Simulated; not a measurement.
# NdP2, r2SCAN: a self-consistent calculation at fixed positions

Program: an electronic-structure code (development build), plane waves with its own PAW datasets. The cell is a crystal's, with a point defect. It was generated, and needn't be a real material.

## Input

Lengths are in Å, energies in eV and positions fractional. Keys for the starting density, mixing and convergence are left out.

```yaml
crystal:
  lattice:
    - [-2.922395, 5.809187, 2.946884]
    - [2.88733, -0.009018, 2.929856]
    - [2.859521, 2.863761, 0.018791]
  atoms:
    - { symbol: Nd, position: [0.474629, 0.52171, 0.975899], spin: 3.0 }
    - { symbol: P, position: [0.276635, 0.76459, 0.500431] }
    - { symbol: P, position: [0.730764, 0.223484, 0.527977] }
kpoints:
  mp_grid: { grid: [3, 5, 5], shift: [0.5, 0.5, 0.0] }
magnetization:
  spin_polarized: true
scf:
  occupations: { method: fermi_dirac }
hamiltonian:
  pseudopotentials: { kind: paw }
  xc: r2scan
basis:
  ecutwfc: 500
```

## Result

- Free energy: -8862.8292 eV per cell, -2954.2764 eV per atom (its zero depends on the PAW datasets)
- Energy extrapolated to zero smearing: -8862.7715 eV per cell
- Valence electrons: 24
- k-points at the start of the run: 38
- Spin: collinear
- Total spin moment of the cell: about 3.6 μB

Electrons near each atom are the smooth valence density's integral over a sphere (radii in Å: Nd 1.40, P 1.39). The spheres may overlap, only waves up to 11 Å⁻¹ are summed, and the values aren't ionic charges. The spin moments are the program's own, from other spheres that don't overlap.

| Atom | Electrons | Spin moment, μB |
|---|---|---|
| Nd 1 | 11.64 | 2.92 |
| P 2 | 4.37 | -0.01 |
| P 3 | 4.07 | 0.34 |

Long-wave Fourier components of the smooth valence density, as its integral over the cell times exp(-iG·r), in electrons:

| h k l | d, Å | Re | Im |
|---|---|---|---|
| 1 0 0 | 6.740 | -12.7 | -1.86 |
| 0 1 0 | 3.518 | -7.01 | 1.17 |
| 0 1 1 | 3.472 | -7.80 | -0.21 |
| 1 0 1 | 3.460 | -6.88 | -2.32 |
| 2 0 0 | 3.370 | 3.02 | 2.58 |
| 1 -1 0 | 3.357 | 2.77 | 2.45 |
| 1 1 1 | 3.342 | 3.08 | 1.62 |
| 0 0 1 | 3.314 | 3.02 | 1.51 |
| 1 1 0 | 2.925 | 9.40 | 0.19 |
| 2 0 1 | 2.886 | 8.60 | 2.31 |
| 1 -1 -1 | 2.882 | 9.25 | 0.97 |
| 2 1 1 | 2.672 | -4.25 | -1.89 |
| 2 -1 0 | 2.666 | -4.38 | -2.46 |
| 1 0 -1 | 2.648 | -4.78 | 0.05 |

A later search on this cell and these settings reached a state 4.5 meV per atom lower, so the state above isn't the ground state. An open f shell has many self-consistent states, and a run often ends in a higher one.
